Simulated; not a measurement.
# As4Li12, revPBE: a self-consistent calculation at fixed positions

Program: an electronic-structure code (development build), plane waves with its own PAW datasets. The cell is a slab in vacuum. It was generated, and needn't be a real material.

## Input

Lengths are in Å, energies in eV and positions fractional. Keys for the starting density, mixing and convergence are left out.

```yaml
crystal:
  lattice:
    - [4.454167, 0.0, 0.0]
    - [-2.259958, 8.693829, 0.0]
    - [0.0, 0.0, 17.54941]
  atoms:
    - { symbol: As, position: [0.155981, 0.847791, 0.081549] }
    - { symbol: As, position: [0.768097, 0.001902, 0.279183] }
    - { symbol: As, position: [0.451403, 0.377055, 0.104977] }
    - { symbol: As, position: [0.033445, 0.565758, 0.308321] }
    - { symbol: Li, position: [0.701041, 0.897923, 0.142412] }
    - { symbol: Li, position: [0.319724, 0.105324, 0.340592] }
    - { symbol: Li, position: [0.880291, 0.287879, 0.048004] }
    - { symbol: Li, position: [0.516715, 0.486519, 0.234998] }
    - { symbol: Li, position: [0.973057, 0.537866, 0.145718] }
    - { symbol: Li, position: [0.610025, 0.730079, 0.32997] }
    - { symbol: Li, position: [0.319112, 0.081635, 0.174218] }
    - { symbol: Li, position: [0.718234, 0.903071, 0.002575] }
    - { symbol: Li, position: [0.288846, 0.13029, 0.023867] }
    - { symbol: Li, position: [0.910089, 0.299745, 0.215607] }
    - { symbol: Li, position: [0.598979, 0.634518, 0.0525] }
    - { symbol: Li, position: [0.157481, 0.849956, 0.233443] }
kpoints:
  mp_grid: { grid: [4, 2, 1], shift: [0.0, 0.5, 0.0] }
magnetization:
  spin_polarized: false
scf:
  occupations: { method: fermi_dirac }
  lower_state_search: "off"
hamiltonian:
  pseudopotentials: { kind: paw }
  xc: revpbe
basis:
  ecutwfc: 420
```

## Result

- Free energy: -21910.9766 eV per cell, -1369.4360 eV per atom (its zero depends on the PAW datasets)
- Energy extrapolated to zero smearing: -21910.8959 eV per cell
- Valence electrons: 96
- k-points at the start of the run: 4
- Spin: not polarised

Electrons near each atom are the smooth valence density's integral over a sphere (radii in Å: As 1.40, Li 1.40). The spheres may overlap, only waves up to 11 Å⁻¹ are summed, and the values aren't ionic charges.

| Atom | Electrons |
|---|---|
| As 1 | 14.10 |
| As 2 | 14.06 |
| As 3 | 14.15 |
| As 4 | 13.91 |
| Li 5 | 2.92 |
| Li 6 | 2.47 |
| Li 7 | 2.68 |
| Li 8 | 2.81 |
| Li 9 | 2.74 |
| Li 10 | 2.64 |
| Li 11 | 2.69 |
| Li 12 | 2.61 |
| Li 13 | 2.66 |
| Li 14 | 2.58 |
| Li 15 | 2.65 |
| Li 16 | 2.78 |

Long-wave Fourier components of the smooth valence density, as its integral over the cell times exp(-iG·r), in electrons:

| h k l | d, Å | Re | Im |
|---|---|---|---|
| 0 0 1 | 17.549 | 31.1 | -68.2 |
| 0 0 2 | 8.775 | -16.8 | -20.6 |
| 0 1 0 | 8.694 | 2.52 | 7.63 |
| 0 1 1 | 7.790 | 7.98 | -1.15 |
| 0 1 -1 | 7.790 | -2.82 | -0.33 |
| 0 1 2 | 6.176 | -4.33 | -0.90 |
| 0 1 -2 | 6.176 | 4.35 | -2.02 |
| 0 0 3 | 5.850 | 16.7 | -8.61 |
| 0 1 3 | 4.853 | 2.74 | 15.1 |
| 0 1 -3 | 4.853 | 3.11 | 2.65 |
| 0 0 4 | 4.387 | -1.97 | -39.6 |
| 0 2 0 | 4.347 | 17.4 | 13.8 |
| 1 -1 0 | 4.319 | -1.37 | -8.11 |
| 1 0 0 | 4.311 | 6.46 | -1.94 |

This state isn't known to be the ground state.
